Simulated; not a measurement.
# As2Mg2Sr2, a composed functional: a self-consistent calculation at fixed positions

Program: an electronic-structure code (development build), plane waves with its own PAW datasets. The cell is a known structure type with other elements put in, at an estimated volume. It was generated, and needn't be a real material.

## Input

Lengths are in Å, energies in eV and positions fractional. Keys for the starting density, mixing and convergence are left out.

```yaml
crystal:
  lattice:
    - [4.740713, 0.0, 0.0]
    - [0.0, 4.740713, 0.0]
    - [0.0, 0.0, 7.652543]
  atoms:
    - { symbol: As, position: [0.25, 0.25, 0.21441] }
    - { symbol: As, position: [0.75, 0.75, 0.78559] }
    - { symbol: Mg, position: [0.75, 0.25, 0.0] }
    - { symbol: Mg, position: [0.25, 0.75, 0.0] }
    - { symbol: Sr, position: [0.25, 0.25, 0.63048] }
    - { symbol: Sr, position: [0.75, 0.75, 0.36952] }
kpoints:
  mp_grid: { grid: [4, 4, 3], shift: [0.0, 0.0, 0.0] }
magnetization:
  spin_polarized: false
scf:
  occupations: { method: fermi_dirac }
  lower_state_search: "off"
hamiltonian:
  pseudopotentials: { kind: paw }
  xc: { exchange: r2scan, correlation: pbesol }
basis:
  ecutwfc: 500
```

## Result

- Free energy: -20725.2291 eV per cell, -3454.2049 eV per atom (its zero depends on the PAW datasets)
- Energy extrapolated to zero smearing: -20725.1335 eV per cell
- Valence electrons: 70
- k-points at the start of the run: 12
- Spin: not polarised

Electrons near each atom are the smooth valence density's integral over a sphere (radii in Å: As 1.40, Mg 1.40, Sr 1.40). The spheres may overlap, only waves up to 11 Å⁻¹ are summed, and the values aren't ionic charges.

| Atom | Electrons |
|---|---|
| As 1 | 14.05 |
| As 2 | 14.05 |
| Mg 3 | 8.79 |
| Mg 4 | 8.79 |
| Sr 5 | 8.02 |
| Sr 6 | 8.02 |

Long-wave Fourier components of the smooth valence density, as its integral over the cell times exp(-iG·r), in electrons:

| h k l | d, Å | Re | Im |
|---|---|---|---|
| 0 0 1 | 7.652 | 13.0 | 0.00 |
| 0 1 1 | 4.030 | -14.4 | 0.00 |
| 0 1 -1 | 4.030 | 14.4 | 0.00 |
| 1 0 1 | 4.030 | -14.4 | 0.00 |
| 1 0 -1 | 4.030 | 14.4 | 0.00 |
| 0 0 2 | 3.826 | -6.18 | 0.00 |
| 1 1 0 | 3.352 | -17.2 | 0.00 |
| 1 -1 0 | 3.352 | 17.2 | 0.00 |
| 1 1 1 | 3.071 | 16.1 | 0.00 |
| 1 1 -1 | 3.071 | 16.1 | 0.00 |
| 1 -1 1 | 3.071 | -16.1 | 0.00 |
| 1 -1 -1 | 3.071 | -16.1 | 0.00 |
| 0 1 2 | 2.978 | -17.9 | 0.00 |
| 0 1 -2 | 2.978 | 17.9 | 0.00 |

This state isn't known to be the ground state.
